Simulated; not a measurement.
# O3BiSr2, BLYP: a self-consistent calculation at fixed positions

Program: an electronic-structure code (development build), plane waves with its own PAW datasets. The cell is a known structure type with other elements put in, then strained and with its atoms displaced. It was generated, and needn't be a real material.

## Input

Lengths are in Å, energies in eV and positions fractional. Keys for the starting density, mixing and convergence are left out.

```yaml
crystal:
  lattice:
    - [-0.024027, 3.801803, 0.005366]
    - [4.261989, -0.027055, 0.008677]
    - [2.104994, 1.877635, -6.88038]
  atoms:
    - { symbol: O, position: [0.005429, 0.52349, 0.009032] }
    - { symbol: Bi, position: [0.97416, 0.988368, 0.981809] }
    - { symbol: O, position: [0.198506, 0.223313, 0.658409] }
    - { symbol: O, position: [0.873855, 0.818478, 0.305959] }
    - { symbol: Sr, position: [0.40924, 0.34794, 0.277388] }
    - { symbol: Sr, position: [0.652965, 0.613794, 0.70062] }
kpoints:
  mp_grid: { grid: [5, 5, 3], shift: [0.5, 0.0, 0.5] }
magnetization:
  spin_polarized: false
scf:
  occupations: { method: fermi_dirac, width: 0.0323 }
  lower_state_search: "off"
hamiltonian:
  pseudopotentials: { kind: paw }
  xc: blyp
basis:
  ecutwfc: 420
```

## Result

- Free energy: -21250.4031 eV per cell, -3541.7339 eV per atom (its zero depends on the PAW datasets)
- Energy extrapolated to zero smearing: -21250.4012 eV per cell
- Valence electrons: 53
- k-points at the start of the run: 38
- Spin: not polarised

Electrons near each atom are the smooth valence density's integral over a sphere (radii in Å: O 0.95, Bi 1.40, Sr 1.40). The spheres may overlap, only waves up to 11 Å⁻¹ are summed, and the values aren't ionic charges.

| Atom | Electrons |
|---|---|
| O 1 | 5.79 |
| Bi 2 | 13.17 |
| O 3 | 5.61 |
| O 4 | 5.59 |
| Sr 5 | 8.03 |
| Sr 6 | 8.04 |

Long-wave Fourier components of the smooth valence density, as its integral over the cell times exp(-iG·r), in electrons:

| h k l | d, Å | Re | Im |
|---|---|---|---|
| 0 0 1 | 6.887 | 9.51 | 0.26 |
| 0 1 0 | 4.076 | -0.17 | 0.00 |
| 0 1 1 | 4.067 | 5.86 | 1.45 |
| 1 0 0 | 3.667 | 11.5 | 1.75 |
| 1 0 1 | 3.662 | 13.7 | 2.22 |
| 0 0 2 | 3.444 | -1.53 | -1.08 |
| 0 1 -1 | 3.130 | 3.16 | 2.67 |
| 0 1 2 | 3.117 | 3.35 | 5.15 |
| 1 0 -1 | 2.932 | 11.0 | 1.49 |
| 1 0 2 | 2.924 | 11.1 | 1.80 |
| 1 -1 0 | 2.855 | 19.8 | -3.31 |
| 1 1 1 | 2.819 | 19.2 | 1.39 |
| 1 -1 1 | 2.638 | -5.43 | 1.68 |
| 1 -1 -1 | 2.637 | -0.36 | 0.03 |

This state isn't known to be the ground state.
